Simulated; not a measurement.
# Cd2Au2Se4Cs2, LDA: a self-consistent calculation at fixed positions

Program: an electronic-structure code (development build), plane waves with its own PAW datasets. The cell is a known structure type with other elements put in, at an estimated volume, with no exact symmetry. It was generated, and needn't be a real material.

## Input

Lengths are in Å, energies in eV and positions fractional. Keys for the starting density, mixing and convergence are left out.

```yaml
crystal:
  lattice:
    - [6.52496925, -0.09729592, 0.00651503]
    - [3.36634496, -7.07351499, -0.04230279]
    - [-0.00597384, -0.0391386, -6.00046702]
  atoms:
    - { symbol: Cd, position: [0.73021, 0.01925, 0.507615] }
    - { symbol: Cd, position: [0.252083, 0.97787, 0.515385] }
    - { symbol: Au, position: [0.523885, 0.970358, 0.995934] }
    - { symbol: Au, position: [0.018079, 0.011092, 0.995037] }
    - { symbol: Se, position: [0.630644, 0.776848, 0.706092] }
    - { symbol: Se, position: [0.896002, 0.228741, 0.693352] }
    - { symbol: Se, position: [0.386753, 0.232989, 0.281282] }
    - { symbol: Se, position: [0.100219, 0.780035, 0.273229] }
    - { symbol: Cs, position: [0.244665, 0.495784, 0.778595] }
    - { symbol: Cs, position: [0.743648, 0.479198, 0.254233] }
kpoints:
  mp_grid: { grid: [3, 3, 3], shift: [0.5, 0.0, 0.5] }
magnetization:
  spin_polarized: false
scf:
  occupations: { method: fermi_dirac }
  lower_state_search: "off"
hamiltonian:
  pseudopotentials: { kind: paw }
  xc: lda
basis:
  ecutwfc: 420
```

## Result

- Free energy: -74514.4609 eV per cell, -7451.4461 eV per atom (its zero depends on the PAW datasets)
- Energy extrapolated to zero smearing: -74514.4609 eV per cell
- Valence electrons: 160
- k-points at the start of the run: 14
- Spin: not polarised

Electrons near each atom are the smooth valence density's integral over a sphere (radii in Å: Cd 1.40, Au 1.40, Se 1.40, Cs 1.40). The spheres may overlap, only waves up to 11 Å⁻¹ are summed, and the values aren't ionic charges.

| Atom | Electrons |
|---|---|
| Cd 1 | 18.92 |
| Cd 2 | 18.86 |
| Au 3 | 18.00 |
| Au 4 | 18.00 |
| Se 5 | 15.40 |
| Se 6 | 15.25 |
| Se 7 | 15.10 |
| Se 8 | 15.19 |
| Cs 9 | 6.67 |
| Cs 10 | 6.70 |

Long-wave Fourier components of the smooth valence density, as its integral over the cell times exp(-iG·r), in electrons:

| h k l | d, Å | Re | Im |
|---|---|---|---|
| 0 1 0 | 7.022 | 65.3 | 0.92 |
| 0 0 1 | 6.000 | -15.0 | 2.32 |
| 1 1 0 | 5.984 | 0.80 | -1.78 |
| 1 0 0 | 5.850 | -0.06 | 1.84 |
| 0 1 1 | 4.591 | -6.17 | 6.43 |
| 0 1 -1 | 4.532 | -4.10 | -0.02 |
| 1 1 1 | 4.244 | 22.1 | -3.05 |
| 1 1 -1 | 4.230 | -26.2 | 2.52 |
| 1 0 -1 | 4.204 | 23.4 | -3.74 |
| 1 0 1 | 4.173 | -20.4 | -2.21 |
| 1 2 0 | 3.858 | 3.11 | -7.17 |
| 1 -1 0 | 3.751 | -2.56 | 2.89 |
| 0 2 0 | 3.511 | 15.9 | 7.38 |
| 2 1 0 | 3.261 | 48.5 | -10.7 |

This state isn't known to be the ground state.
